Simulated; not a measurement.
# SnS2, r2SCAN: a self-consistent calculation at fixed positions

Program: an electronic-structure code (development build), plane waves with its own PAW datasets. The cell matches entry 7038079 of the Crystallography Open Database, at 1.038 times its volume per atom.

## Input

Lengths are in Å, energies in eV and positions fractional. Keys for the starting density, mixing and convergence are left out.

```yaml
crystal:
  lattice:
    - [3.69060754, 0.0, 0.0]
    - [-1.84530377, 3.19615765, 0.0]
    - [0.0, 0.0, 5.96615824]
  atoms:
    - { symbol: Sn, position: [0.0, 0.0, 0.0] }
    - { symbol: S, position: [0.6667, 0.3333, 0.7527] }
    - { symbol: S, position: [0.3333, 0.6667, 0.2473] }
kpoints:
  mp_grid: { grid: [6, 6, 3], shift: [0.0, 0.0, 0.0] }
magnetization:
  spin_polarized: false
scf:
  occupations: { method: gaussian, width: 0.015 }
  lower_state_search: "off"
hamiltonian:
  pseudopotentials: { kind: paw }
  xc: r2scan
basis:
  ecutwfc: 500
```

## Result

- Free energy: -7851.7248 eV per cell, -2617.2416 eV per atom (its zero depends on the PAW datasets)
- Energy extrapolated to zero smearing: -7851.7248 eV per cell
- Valence electrons: 26
- k-points at the start of the run: 34
- Spin: not polarised

Electrons near each atom are the smooth valence density's integral over a sphere (radii in Å: Sn 1.40, S 1.32). The spheres may overlap, only waves up to 11 Å⁻¹ are summed, and the values aren't ionic charges.

| Atom | Electrons |
|---|---|
| Sn 1 | 12.18 |
| S 2 | 5.30 |
| S 3 | 5.30 |

Long-wave Fourier components of the smooth valence density, as its integral over the cell times exp(-iG·r), in electrons:

| h k l | d, Å | Re | Im |
|---|---|---|---|
| 0 0 1 | 5.966 | 11.9 | 0.00 |
| 1 -1 0 | 3.196 | 5.57 | 0.00 |
| 0 1 0 | 3.196 | 5.58 | 0.00 |
| 1 0 0 | 3.196 | 5.58 | 0.00 |
| 0 0 2 | 2.983 | 2.97 | 0.00 |
| 1 -1 1 | 2.817 | 11.6 | 0.00 |
| 1 -1 -1 | 2.817 | 3.51 | 0.00 |
| 0 1 1 | 2.817 | 11.6 | 0.00 |
| 0 1 -1 | 2.817 | 3.50 | 0.00 |
| 1 0 1 | 2.817 | 3.50 | 0.00 |
| 1 0 -1 | 2.817 | 11.6 | 0.00 |
| 1 -1 2 | 2.181 | 7.21 | 0.00 |
| 1 -1 -2 | 2.181 | 6.80 | 0.00 |
| 0 1 2 | 2.181 | 7.20 | 0.00 |

This state isn't known to be the ground state.
